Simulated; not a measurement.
# La2Ag2, r2SCAN: a self-consistent calculation at fixed positions

Program: an electronic-structure code (development build), plane waves with its own PAW datasets. The cell is strained, with displaced atoms. It was generated, and needn't be a real material.

## Input

Lengths are in Å, energies in eV and positions fractional. Keys for the starting density, mixing and convergence are left out.

```yaml
crystal:
  lattice:
    - [7.60135, -0.018853, 0.009637]
    - [-0.009426, 3.970704, 0.073289]
    - [0.004819, 0.073289, 3.622391]
  atoms:
    - { symbol: La, position: [0.286456, 0.63039, 0.553074] }
    - { symbol: La, position: [0.814627, 0.483108, 0.494079] }
    - { symbol: Ag, position: [0.964823, 0.948735, 0.968123] }
    - { symbol: Ag, position: [0.477282, 0.026202, 0.966023] }
kpoints:
  mp_grid: { grid: [3, 5, 5], shift: [0.5, 0.0, 0.5] }
magnetization:
  spin_polarized: false
scf:
  occupations: { method: fermi_dirac }
  lower_state_search: "off"
hamiltonian:
  pseudopotentials: { kind: paw }
  xc: r2scan
basis:
  ecutwfc: 500
```

## Result

- Free energy: -27736.9089 eV per cell, -6934.2272 eV per atom (its zero depends on the PAW datasets)
- Energy extrapolated to zero smearing: -27736.8451 eV per cell
- Valence electrons: 60
- k-points at the start of the run: 38
- Spin: not polarised

Electrons near each atom are the smooth valence density's integral over a sphere (radii in Å: La 1.40, Ag 1.40). The spheres may overlap, only waves up to 11 Å⁻¹ are summed, and the values aren't ionic charges.

| Atom | Electrons |
|---|---|
| La 1 | 8.28 |
| La 2 | 8.29 |
| Ag 3 | 18.28 |
| Ag 4 | 18.19 |

Long-wave Fourier components of the smooth valence density, as its integral over the cell times exp(-iG·r), in electrons:

| h k l | d, Å | Re | Im |
|---|---|---|---|
| 1 0 0 | 7.601 | 1.29 | 0.85 |
| 0 1 0 | 3.968 | 19.1 | 5.96 |
| 2 0 0 | 3.801 | 18.4 | 16.9 |
| 0 0 1 | 3.620 | 17.8 | 7.39 |
| 1 -1 0 | 3.525 | -4.68 | -5.87 |
| 1 1 0 | 3.511 | 0.79 | 5.24 |
| 1 0 1 | 3.272 | 0.45 | 0.38 |
| 1 0 -1 | 3.265 | -2.36 | 1.62 |
| 2 -1 0 | 2.752 | 27.4 | 5.05 |
| 2 1 0 | 2.738 | 23.5 | 4.27 |
| 0 1 1 | 2.728 | 26.4 | 3.88 |
| 2 0 1 | 2.625 | 23.2 | 7.89 |
| 0 1 -1 | 2.624 | 27.5 | -4.03 |
| 2 0 -1 | 2.618 | 27.2 | 0.84 |

This state isn't known to be the ground state.
